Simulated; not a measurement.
# SMn, HSE06: a self-consistent calculation at fixed positions

Program: an electronic-structure code (development build), plane waves with its own PAW datasets. The cell is strained, with displaced atoms. It was generated, and needn't be a real material.

## Input

Lengths are in Å, energies in eV and positions fractional. Keys for the starting density, mixing and convergence are left out.

```yaml
crystal:
  lattice:
    - [-0.12926, 2.518813, 2.483657]
    - [2.374516, -0.136788, 2.491185]
    - [2.52209, 2.673915, -0.284361]
  atoms:
    - { symbol: S, position: [0.480046, 0.461961, 0.517933] }
    - { symbol: Mn, position: [0.958513, 0.014049, 0.030327], spin: 4.5 }
kpoints:
  mp_grid: { grid: [6, 6, 6], shift: [0, 0, 0] }
magnetization:
  spin_polarized: true
scf:
  occupations: { method: fermi_dirac }
hamiltonian:
  pseudopotentials: { kind: paw }
  xc: hse06
basis:
  ecutwfc: 420
```

## Result

- Free energy: -4802.6091 eV per cell, -2401.3046 eV per atom (its zero depends on the PAW datasets)
- Energy extrapolated to zero smearing: -4802.6088 eV per cell
- Valence electrons: 21
- k-points at the start of the run: 112
- Spin: collinear
- Total spin moment of the cell: about 5.0 μB

Electrons near each atom are the smooth valence density's integral over a sphere (radii in Å: S 1.32, Mn 1.40). The spheres may overlap, only waves up to 11 Å⁻¹ are summed, and the values aren't ionic charges. The spin moments are the program's own, from other spheres that don't overlap.

| Atom | Electrons | Spin moment, μB |
|---|---|---|
| S 1 | 5.51 | 0.14 |
| Mn 2 | 13.92 | 4.35 |

Long-wave Fourier components of the smooth valence density, as its integral over the cell times exp(-iG·r), in electrons:

| h k l | d, Å | Re | Im |
|---|---|---|---|
| 0 0 1 | 3.223 | 7.48 | -1.70 |
| 1 0 0 | 2.990 | 7.28 | 2.34 |
| 0 1 0 | 2.983 | 7.65 | -1.57 |
| 1 1 1 | 2.789 | 7.63 | -0.78 |
| 1 0 1 | 2.653 | 11.6 | 0.70 |
| 1 1 0 | 2.606 | 11.2 | 2.33 |
| 0 1 1 | 2.502 | 10.6 | -2.30 |
| 0 1 -1 | 1.970 | 8.14 | 1.02 |
| 1 0 -1 | 1.910 | 7.10 | 3.29 |
| 1 -1 0 | 1.822 | 6.90 | 2.30 |
| 1 1 2 | 1.819 | 7.15 | -1.36 |
| 2 1 1 | 1.765 | 6.77 | 1.72 |
| 1 2 1 | 1.716 | 6.59 | -0.56 |
| 1 1 -1 | 1.670 | 5.66 | 2.15 |

This state isn't known to be the ground state.
